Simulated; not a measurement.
# CoBr2, HSE06: a self-consistent calculation at fixed positions

Program: an electronic-structure code (development build), plane waves with its own PAW datasets. The cell matches entry 9009099 of the Crystallography Open Database, at 0.981 times its volume per atom.

## Input

Lengths are in Å, energies in eV and positions fractional. Keys for the starting density, mixing and convergence are left out.

```yaml
crystal:
  lattice:
    - [1.828235, 3.166593, 0.0]
    - [-1.828235, 3.166593, 0.0]
    - [0.0, 0.0, 6.08087]
  atoms:
    - { symbol: Co, position: [0.0, 0.0, 0.0], spin: 3.0 }
    - { symbol: Br, position: [0.33333, 0.33334, 0.25], spin: 0.0 }
    - { symbol: Br, position: [0.66667, 0.66666, 0.75], spin: 0.0 }
kpoints:
  mp_grid: { grid: [6, 6, 3], shift: [0, 0, 0] }
magnetization:
  spin_polarized: true
scf:
  occupations: { method: fermi_dirac }
hamiltonian:
  pseudopotentials: { kind: paw }
  xc: hse06
basis:
  ecutwfc: 420
```

## Result

- Free energy: -10696.9468 eV per cell, -3565.6489 eV per atom (its zero depends on the PAW datasets)
- Energy extrapolated to zero smearing: -10696.9468 eV per cell
- Valence electrons: 31
- k-points at the start of the run: 17
- Spin: collinear
- Total spin moment of the cell: about 3.0 μB

Electrons near each atom are the smooth valence density's integral over a sphere (radii in Å: Co 1.39, Br 1.40). The spheres may overlap, only waves up to 11 Å⁻¹ are summed, and the values aren't ionic charges. The spin moments are the program's own, from other spheres that don't overlap.

| Atom | Electrons | Spin moment, μB |
|---|---|---|
| Co 1 | 15.98 | 2.68 |
| Br 2 | 6.17 | 0.11 |
| Br 3 | 6.17 | 0.11 |

Long-wave Fourier components of the smooth valence density, as its integral over the cell times exp(-iG·r), in electrons:

| h k l | d, Å | Re | Im |
|---|---|---|---|
| 0 0 1 | 6.081 | 15.4 | 0.00 |
| 0 1 0 | 3.167 | 9.57 | 0.00 |
| 1 0 0 | 3.167 | 9.57 | 0.00 |
| 1 1 0 | 3.167 | 9.57 | 0.00 |
| 0 0 2 | 3.040 | 6.67 | 0.00 |
| 0 1 1 | 2.809 | 7.64 | 0.00 |
| 0 1 -1 | 2.809 | 16.3 | 0.00 |
| 1 0 1 | 2.809 | 7.64 | 0.00 |
| 1 0 -1 | 2.809 | 16.3 | 0.00 |
| 1 1 1 | 2.809 | 16.3 | 0.00 |
| 1 1 -1 | 2.809 | 7.64 | 0.00 |
| 0 1 2 | 2.193 | 11.5 | 0.00 |
| 0 1 -2 | 2.193 | 11.5 | 0.00 |
| 1 0 2 | 2.193 | 11.5 | 0.00 |

This state isn't known to be the ground state.
